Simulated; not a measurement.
# Si2NdNi2, PBE +U: a self-consistent calculation at fixed positions

Program: an electronic-structure code (development build), plane waves with its own PAW datasets. The cell is a known structure type with other elements put in, then strained and with its atoms displaced. It was generated, and needn't be a real material.

## Input

Lengths are in Å, energies in eV and positions fractional. Keys for the starting density, mixing and convergence are left out.

```yaml
crystal:
  lattice:
    - [0.010784, 3.932449, 0.036926]
    - [3.828764, 0.010784, 0.026353]
    - [1.889386, 1.929038, -4.526202]
  atoms:
    - { symbol: Si, position: [0.352136, 0.421931, 0.193968] }
    - { symbol: Si, position: [0.64612, 0.659511, 0.755865] }
    - { symbol: Nd, position: [0.999185, 0.890015, 0.042764] }
    - { symbol: Ni, position: [0.715857, 0.279114, 0.499467] }
    - { symbol: Ni, position: [0.27192, 0.756379, 0.552924] }
kpoints:
  mp_grid: { grid: [5, 5, 4], shift: [0.5, 0.0, 0.5] }
magnetization:
  spin_polarized: true
scf:
  occupations: { method: fermi_dirac }
hamiltonian:
  pseudopotentials: { kind: paw }
  xc: pbe
  hubbard:
    projectors: all-electron-ortho-atomic
    sites:
      - { species: Nd, l: f, u_eff: 6.3 }
      - { species: Ni, l: d, u_eff: 5.4 }
basis:
  ecutwfc: 420
```

## Result

- Free energy: -20276.1748 eV per cell, -4055.2350 eV per atom (its zero depends on the PAW datasets)
- Energy extrapolated to zero smearing: -20276.1401 eV per cell
- Valence electrons: 58
- k-points at the start of the run: 50
- Spin: collinear
- Total spin moment of the cell: about 3.1 μB

Electrons near each atom are the smooth valence density's integral over a sphere (radii in Å: Si 1.40, Nd 1.40, Ni 1.38). The spheres may overlap, only waves up to 11 Å⁻¹ are summed, and the values aren't ionic charges. The spin moments are the program's own, from other spheres that don't overlap.

| Atom | Electrons | Spin moment, μB |
|---|---|---|
| Si 1 | 4.18 | 0.00 |
| Si 2 | 4.48 | 0.00 |
| Nd 3 | 11.97 | 2.86 |
| Ni 4 | 18.28 | 0.00 |
| Ni 5 | 18.29 | 0.00 |

Long-wave Fourier components of the smooth valence density, as its integral over the cell times exp(-iG·r), in electrons:

| h k l | d, Å | Re | Im |
|---|---|---|---|
| 0 0 1 | 4.557 | -20.5 | 2.70 |
| 1 0 0 | 3.635 | 0.81 | -0.19 |
| 1 0 1 | 3.586 | 14.7 | -3.87 |
| 0 1 0 | 3.547 | 1.61 | 5.95 |
| 0 1 1 | 3.513 | 1.78 | 4.29 |
| 1 1 1 | 2.750 | -17.7 | 8.20 |
| 1 -1 0 | 2.736 | -19.1 | -6.89 |
| 1 0 -1 | 2.426 | 5.24 | 1.24 |
| 0 1 -1 | 2.396 | 8.71 | 3.91 |
| 1 0 2 | 2.383 | -7.33 | 1.15 |
| 1 1 0 | 2.379 | 27.3 | 1.12 |
| 0 1 2 | 2.364 | 10.4 | -1.99 |
| 1 -1 -1 | 2.349 | 26.6 | 5.57 |
| 1 -1 1 | 2.342 | 24.6 | -3.70 |

This state isn't known to be the ground state. An open f shell has many self-consistent states, and a run often ends in a higher one.
